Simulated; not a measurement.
# Ge2Ti, PBE0: a self-consistent calculation at fixed positions

Program: an electronic-structure code (development build), plane waves with its own PAW datasets. The cell is a known structure type with other elements put in, at an estimated volume. It was generated, and needn't be a real material.

## Input

Lengths are in Å, energies in eV and positions fractional. Keys for the starting density, mixing and convergence are left out.

```yaml
crystal:
  lattice:
    - [0.0, 3.325336, 0.0]
    - [3.325336, 0.0, 0.0]
    - [1.662668, 1.662668, -4.102583]
  atoms:
    - { symbol: Ge, position: [0.3333, 0.3333, 0.3334], spin: 0.0 }
    - { symbol: Ge, position: [0.6667, 0.6667, 0.6666], spin: 0.0 }
    - { symbol: Ti, position: [0.0, 0.0, 0.0], spin: 1.0 }
kpoints:
  mp_grid: { grid: [6, 6, 5], shift: [0, 0, 0] }
magnetization:
  spin_polarized: true
scf:
  occupations: { method: fermi_dirac, width: 0.0755 }
hamiltonian:
  pseudopotentials: { kind: paw }
  xc: pbe0
basis:
  ecutwfc: 420
```

## Result

- Free energy: -11091.4236 eV per cell, -3697.1412 eV per atom (its zero depends on the PAW datasets)
- Energy extrapolated to zero smearing: -11091.4211 eV per cell
- Valence electrons: 40
- k-points at the start of the run: 55
- Spin: collinear
- Total spin moment of the cell: about 0.5 μB

Electrons near each atom are the smooth valence density's integral over a sphere (radii in Å: Ge 1.40, Ti 1.40). The spheres may overlap, only waves up to 11 Å⁻¹ are summed, and the values aren't ionic charges. The spin moments are the program's own, from other spheres that don't overlap.

| Atom | Electrons | Spin moment, μB |
|---|---|---|
| Ge 1 | 13.21 | 0.04 |
| Ge 2 | 13.21 | 0.04 |
| Ti 3 | 11.09 | 0.30 |

Long-wave Fourier components of the smooth valence density, as its integral over the cell times exp(-iG·r), in electrons:

| h k l | d, Å | Re | Im |
|---|---|---|---|
| 0 0 1 | 4.103 | -2.27 | 0.00 |
| 0 1 0 | 3.082 | -2.38 | 0.00 |
| 0 1 1 | 3.082 | -2.38 | 0.00 |
| 1 0 0 | 3.082 | -2.38 | 0.00 |
| 1 0 1 | 3.082 | -2.38 | 0.00 |
| 1 1 1 | 2.351 | 22.2 | 0.00 |
| 1 -1 0 | 2.351 | 22.2 | 0.00 |
| 0 1 2 | 2.112 | 20.3 | 0.00 |
| 0 1 -1 | 2.112 | 20.3 | 0.00 |
| 1 0 2 | 2.112 | 20.3 | 0.00 |
| 1 0 -1 | 2.112 | 20.3 | 0.00 |
| 0 0 2 | 2.051 | -2.57 | 0.00 |
| 1 1 0 | 2.040 | -2.57 | 0.00 |
| 1 1 2 | 2.040 | -2.57 | 0.00 |

This state isn't known to be the ground state.
